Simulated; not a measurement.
# I2La2O4H8, a composed functional: a self-consistent calculation at fixed positions

Program: an electronic-structure code (development build), plane waves with its own PAW datasets. The cell is a known structure type with other elements put in, at an estimated volume. It was generated, and needn't be a real material.

## Input

Lengths are in Å, energies in eV and positions fractional. Keys for the starting density, mixing and convergence are left out.

```yaml
crystal:
  lattice:
    - [5.865454, 0.0, 0.0]
    - [2.872696, 6.774234, 0.0]
    - [1.208774, 3.322359, 6.609702]
  atoms:
    - { symbol: I, position: [0.25309, 0.13252, 0.22338] }
    - { symbol: I, position: [0.74691, 0.86748, 0.77662] }
    - { symbol: La, position: [0.297, 0.406, 0.48] }
    - { symbol: La, position: [0.703, 0.594, 0.52] }
    - { symbol: O, position: [0.985, 0.7067, 0.308] }
    - { symbol: O, position: [0.015, 0.2933, 0.692] }
    - { symbol: O, position: [0.606, 0.4825, 0.3072] }
    - { symbol: O, position: [0.394, 0.5175, 0.6928] }
    - { symbol: H, position: [0.979161, 0.710554, 0.167861] }
    - { symbol: H, position: [0.020839, 0.289446, 0.832139] }
    - { symbol: H, position: [0.071801, 0.81468, 0.287168] }
    - { symbol: H, position: [0.928199, 0.18532, 0.712832] }
    - { symbol: H, position: [0.564661, 0.62891, 0.172618] }
    - { symbol: H, position: [0.435339, 0.37109, 0.827382] }
    - { symbol: H, position: [0.72709, 0.363156, 0.263887] }
    - { symbol: H, position: [0.27291, 0.636844, 0.736113] }
kpoints:
  mp_grid: { grid: [4, 3, 3], shift: [0.0, 0.0, 0.0] }
magnetization:
  spin_polarized: false
scf:
  occupations: { method: tetrahedron }
  lower_state_search: "off"
hamiltonian:
  pseudopotentials: { kind: paw }
  xc: { exchange: r2scan, correlation: pbe }
basis:
  ecutwfc: 500
```

## Result

- Free energy: -29983.1398 eV per cell, -1873.9462 eV per atom (its zero depends on the PAW datasets)
- Valence electrons: 88
- k-points at the start of the run: 19
- Spin: not polarised

Electrons near each atom are the smooth valence density's integral over a sphere (radii in Å: I 1.40, La 1.40, O 0.95, H 0.66). The spheres may overlap, only waves up to 11 Å⁻¹ are summed, and the values aren't ionic charges.

| Atom | Electrons |
|---|---|
| I 1 | 15.08 |
| I 2 | 15.08 |
| La 3 | 8.69 |
| La 4 | 8.69 |
| O 5 | 6.07 |
| O 6 | 6.07 |
| O 7 | 6.05 |
| O 8 | 6.05 |
| H 9 | 0.86 |
| H 10 | 0.86 |
| H 11 | 0.87 |
| H 12 | 0.87 |
| H 13 | 0.86 |
| H 14 | 0.86 |
| H 15 | 0.87 |
| H 16 | 0.87 |

Long-wave Fourier components of the smooth valence density, as its integral over the cell times exp(-iG·r), in electrons:

| h k l | d, Å | Re | Im |
|---|---|---|---|
| 0 0 1 | 6.610 | -19.2 | 0.00 |
| 0 1 0 | 6.053 | -9.92 | 0.00 |
| 0 1 1 | 6.005 | 9.96 | 0.00 |
| 1 0 0 | 5.398 | -1.52 | 0.00 |
| 1 1 0 | 5.031 | -17.5 | 0.00 |
| 1 1 1 | 4.909 | -13.5 | 0.00 |
| 1 0 -1 | 4.239 | 21.4 | 0.00 |
| 1 0 1 | 4.125 | -15.9 | 0.00 |
| 0 1 -1 | 3.710 | 24.1 | 0.00 |
| 0 1 2 | 3.677 | -22.5 | 0.00 |
| 1 2 1 | 3.562 | -4.53 | 0.00 |
| 1 -1 -1 | 3.479 | 25.9 | 0.00 |
| 1 1 -1 | 3.465 | 7.88 | 0.00 |
| 1 -1 0 | 3.456 | 29.4 | 0.00 |

This state isn't known to be the ground state.
